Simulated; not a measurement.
# NiAgO2, PBE: a self-consistent calculation at fixed positions

Program: an electronic-structure code (development build), plane waves with its own PAW datasets. The cell is strained, with displaced atoms. It was generated, and needn't be a real material.

## Input

Lengths are in Å, energies in eV and positions fractional. Keys for the starting density, mixing and convergence are left out.

```yaml
crystal:
  lattice:
    - [2.983662, -0.001736, -0.005536]
    - [-1.493334, 2.575647, 0.006751]
    - [-0.010531, -1.706934, 6.189185]
  atoms:
    - { symbol: Ni, position: [0.512448, 0.943492, 0.515479] }
    - { symbol: Ag, position: [0.964341, 0.956637, 0.983046] }
    - { symbol: O, position: [0.109846, 0.228227, 0.347681] }
    - { symbol: O, position: [0.875846, 0.783599, 0.639196] }
kpoints:
  mp_grid: { grid: [7, 7, 3], shift: [0.0, 0.5, 0.5] }
magnetization:
  spin_polarized: false
scf:
  occupations: { method: fermi_dirac }
  lower_state_search: "off"
hamiltonian:
  pseudopotentials: { kind: paw }
  xc: pbe
basis:
  ecutwfc: 420
```

## Result

- Free energy: -14561.5019 eV per cell, -3640.3755 eV per atom (its zero depends on the PAW datasets)
- Energy extrapolated to zero smearing: -14561.4590 eV per cell
- Valence electrons: 49
- k-points at the start of the run: 74
- Spin: not polarised

Electrons near each atom are the smooth valence density's integral over a sphere (radii in Å: Ni 1.38, Ag 1.40, O 0.95). The spheres may overlap, only waves up to 11 Å⁻¹ are summed, and the values aren't ionic charges.

| Atom | Electrons |
|---|---|
| Ni 1 | 18.91 |
| Ag 2 | 18.02 |
| O 3 | 5.57 |
| O 4 | 5.77 |

Long-wave Fourier components of the smooth valence density, as its integral over the cell times exp(-iG·r), in electrons:

| h k l | d, Å | Re | Im |
|---|---|---|---|
| 0 0 1 | 6.192 | -6.38 | 3.10 |
| 0 0 2 | 3.096 | 23.7 | -0.07 |
| 1 -1 0 | 2.560 | 5.95 | 5.16 |
| 1 0 0 | 2.555 | 4.20 | 3.70 |
| 0 1 -1 | 2.549 | 5.01 | -4.01 |
| 1 0 -1 | 2.487 | 23.5 | 1.47 |
| 1 -1 1 | 2.485 | 21.3 | -5.48 |
| 0 1 0 | 2.483 | 23.1 | 7.06 |
| 1 -1 -1 | 2.262 | 13.8 | -5.61 |
| 1 0 1 | 2.254 | 13.7 | 0.57 |
| 0 1 -2 | 2.249 | 12.6 | 7.37 |
| 1 0 -2 | 2.121 | -7.18 | -0.97 |
| 0 1 1 | 2.119 | -7.86 | 0.54 |
| 1 -1 2 | 2.116 | -4.97 | 7.06 |

This state isn't known to be the ground state.
